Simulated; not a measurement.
# N2SbTh2, r2SCAN: a self-consistent calculation at fixed positions

Program: an electronic-structure code (development build), plane waves with its own PAW datasets. The cell is strained, with displaced atoms. It was generated, and needn't be a real material.

## Input

Lengths are in Å, energies in eV and positions fractional. Keys for the starting density, mixing and convergence are left out.

```yaml
crystal:
  lattice:
    - [0.037839, 4.120037, 0.038096]
    - [4.096153, 0.037839, -0.025797]
    - [2.110224, 2.0151, -6.847098]
  atoms:
    - { symbol: "N", position: [0.238916, 0.729165, 0.506414] }
    - { symbol: "N", position: [0.721034, 0.26648, 0.510218] }
    - { symbol: Sb, position: [0.97991, 0.98135, 0.028751] }
    - { symbol: Th, position: [0.321963, 0.36086, 0.294786] }
    - { symbol: Th, position: [0.676993, 0.632161, 0.699541] }
kpoints:
  mp_grid: { grid: [5, 5, 3], shift: [0.0, 0.5, 0.0] }
magnetization:
  spin_polarized: false
scf:
  occupations: { method: fermi_dirac }
  lower_state_search: "off"
hamiltonian:
  pseudopotentials: { kind: paw }
  xc: r2scan
basis:
  ecutwfc: 500
```

## Result

- Free energy: -33765.0023 eV per cell, -6753.0005 eV per atom (its zero depends on the PAW datasets)
- Energy extrapolated to zero smearing: -33764.9414 eV per cell
- Valence electrons: 49
- k-points at the start of the run: 38
- Spin: not polarised

Electrons near each atom are the smooth valence density's integral over a sphere (radii in Å: N 1.02, Sb 1.40, Th 1.40). The spheres may overlap, only waves up to 11 Å⁻¹ are summed, and the values aren't ionic charges.

| Atom | Electrons |
|---|---|
| N 1 | 4.83 |
| N 2 | 4.83 |
| Sb 3 | 13.19 |
| Th 4 | 8.48 |
| Th 5 | 8.55 |

Long-wave Fourier components of the smooth valence density, as its integral over the cell times exp(-iG·r), in electrons:

| h k l | d, Å | Re | Im |
|---|---|---|---|
| 0 0 1 | 6.852 | -1.97 | -2.00 |
| 1 0 0 | 3.965 | 5.20 | 1.30 |
| 0 1 1 | 3.938 | 5.79 | -0.98 |
| 1 0 1 | 3.924 | 2.66 | -0.74 |
| 0 1 0 | 3.910 | 2.10 | 1.09 |
| 0 0 2 | 3.426 | 8.99 | -4.63 |
| 1 0 -1 | 3.088 | 17.2 | 2.73 |
| 0 1 2 | 3.069 | 15.5 | -1.65 |
| 1 0 2 | 3.031 | 15.3 | -1.83 |
| 0 1 -1 | 3.030 | 16.5 | 2.71 |
| 1 1 1 | 2.932 | 9.09 | 0.25 |
| 1 -1 0 | 2.877 | 8.64 | -0.83 |
| 1 1 0 | 2.699 | 11.7 | 2.75 |
| 1 1 2 | 2.691 | 13.1 | -0.78 |

This state isn't known to be the ground state.
